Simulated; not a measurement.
# Lu8, r2SCAN: a self-consistent calculation at fixed positions

Program: an electronic-structure code (development build), plane waves with its own PAW datasets. The cell is a slab in vacuum. It was generated, and needn't be a real material.

## Input

Lengths are in Å, energies in eV and positions fractional. Keys for the starting density, mixing and convergence are left out.

```yaml
crystal:
  lattice:
    - [3.570092, 0.0, 0.0]
    - [0.052405, 5.419609, 0.0]
    - [0.0, 0.0, 20.130099]
  atoms:
    - { symbol: Lu, position: [0.44684, 0.238495, 0.04373] }
    - { symbol: Lu, position: [0.937931, 0.218678, 0.201314] }
    - { symbol: Lu, position: [0.482436, 0.214837, 0.349565] }
    - { symbol: Lu, position: [0.911259, 0.215858, 0.500392] }
    - { symbol: Lu, position: [0.993297, 0.727878, 0.1013] }
    - { symbol: Lu, position: [0.506987, 0.736965, 0.24251] }
    - { symbol: Lu, position: [0.944719, 0.72713, 0.401983] }
    - { symbol: Lu, position: [0.403157, 0.717151, 0.551349] }
kpoints:
  mp_grid: { grid: [5, 4, 1], shift: [0.5, 0.5, 0.0] }
magnetization:
  spin_polarized: false
scf:
  occupations: { method: fermi_dirac, width: 0.0451 }
  lower_state_search: "off"
hamiltonian:
  pseudopotentials: { kind: paw }
  xc: r2scan
basis:
  ecutwfc: 500
```

## Result

- Free energy: -117946.4136 eV per cell, -14743.3017 eV per atom (its zero depends on the PAW datasets)
- Energy extrapolated to zero smearing: -117946.3732 eV per cell
- Valence electrons: 200
- k-points at the start of the run: 10
- Spin: not polarised

Electrons near each atom are the smooth valence density's integral over a sphere (radii in Å: Lu 1.40). The spheres may overlap, only waves up to 11 Å⁻¹ are summed, and the values aren't ionic charges.

| Atom | Electrons |
|---|---|
| Lu 1 | 22.71 |
| Lu 2 | 22.84 |
| Lu 3 | 22.82 |
| Lu 4 | 22.80 |
| Lu 5 | 22.81 |
| Lu 6 | 22.85 |
| Lu 7 | 22.81 |
| Lu 8 | 22.75 |

Long-wave Fourier components of the smooth valence density, as its integral over the cell times exp(-iG·r), in electrons:

| h k l | d, Å | Re | Im |
|---|---|---|---|
| 0 0 1 | 20.130 | -30.6 | -96.2 |
| 0 0 2 | 10.065 | 27.5 | -20.6 |
| 0 0 3 | 6.710 | -21.4 | -11.8 |
| 0 1 0 | 5.420 | 2.91 | 0.57 |
| 0 1 1 | 5.233 | -3.53 | -16.9 |
| 0 1 -1 | 5.233 | 2.68 | -8.25 |
| 0 0 4 | 5.032 | 13.7 | -26.8 |
| 0 1 2 | 4.772 | 8.16 | -2.37 |
| 0 1 -2 | 4.772 | -13.5 | -10.1 |
| 0 1 3 | 4.216 | -6.21 | -11.8 |
| 0 1 -3 | 4.216 | 7.25 | -12.7 |
| 0 0 5 | 4.026 | 8.73 | -0.12 |
| 0 1 4 | 3.688 | 6.53 | -21.7 |
| 0 1 -4 | 3.688 | 1.90 | -27.6 |

This state isn't known to be the ground state.
